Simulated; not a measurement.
# Ta2S4, a composed functional: a self-consistent calculation at fixed positions

Program: an electronic-structure code (development build), plane waves with its own PAW datasets. The cell is a known structure type with other elements put in, at an estimated volume, with no exact symmetry. It was generated, and needn't be a real material.

## Input

Lengths are in Å, energies in eV and positions fractional. Keys for the starting density, mixing and convergence are left out.

```yaml
crystal:
  lattice:
    - [3.10251078, 0.05020525, 0.10356716]
    - [-1.50777541, 2.70591213, -0.06398492]
    - [0.37804928, -0.05142865, 12.45356327]
  atoms:
    - { symbol: Ta, position: [0.010515, 0.997914, 0.250142] }
    - { symbol: Ta, position: [0.980283, 0.003589, 0.749536] }
    - { symbol: S, position: [0.332951, 0.666047, 0.116303] }
    - { symbol: S, position: [0.653304, 0.324637, 0.623184] }
    - { symbol: S, position: [0.334825, 0.670164, 0.381382] }
    - { symbol: S, position: [0.660564, 0.342456, 0.878229] }
kpoints:
  mp_grid: { grid: [7, 7, 2], shift: [0.5, 0.0, 0.0] }
magnetization:
  spin_polarized: false
scf:
  occupations: { method: fermi_dirac }
  lower_state_search: "off"
hamiltonian:
  pseudopotentials: { kind: paw }
  xc: { exchange: r2scan, correlation: pbe }
basis:
  ecutwfc: 500
```

## Result

- Free energy: -23514.3492 eV per cell, -3919.0582 eV per atom (its zero depends on the PAW datasets)
- Energy extrapolated to zero smearing: -23514.2873 eV per cell
- Valence electrons: 50
- k-points at the start of the run: 50
- Spin: not polarised

Electrons near each atom are the smooth valence density's integral over a sphere (radii in Å: Ta 1.40, S 1.32). The spheres may overlap, only waves up to 11 Å⁻¹ are summed, and the values aren't ionic charges.

| Atom | Electrons |
|---|---|
| Ta 1 | 11.52 |
| Ta 2 | 11.66 |
| S 3 | 5.56 |
| S 4 | 5.66 |
| S 5 | 5.58 |
| S 6 | 5.64 |

Long-wave Fourier components of the smooth valence density, as its integral over the cell times exp(-iG·r), in electrons:

| h k l | d, Å | Re | Im |
|---|---|---|---|
| 0 0 1 | 12.434 | 0.04 | 0.26 |
| 0 0 2 | 6.217 | -20.3 | -0.03 |
| 0 0 3 | 4.144 | 0.31 | -0.49 |
| 0 0 4 | 3.108 | 2.56 | -0.01 |
| 1 0 0 | 2.732 | 6.97 | 0.22 |
| 0 1 0 | 2.730 | 7.30 | -0.05 |
| 1 0 1 | 2.697 | -6.16 | -0.20 |
| 0 1 -1 | 2.672 | -5.53 | 0.14 |
| 0 1 1 | 2.661 | 5.04 | 0.01 |
| 1 -1 0 | 2.657 | 7.21 | 0.23 |
| 1 0 -1 | 2.640 | 5.97 | 0.23 |
| 1 -1 1 | 2.631 | 3.77 | 0.06 |
| 1 -1 -1 | 2.567 | -3.42 | -0.11 |
| 1 0 2 | 2.550 | -10.8 | -0.48 |

This state isn't known to be the ground state.
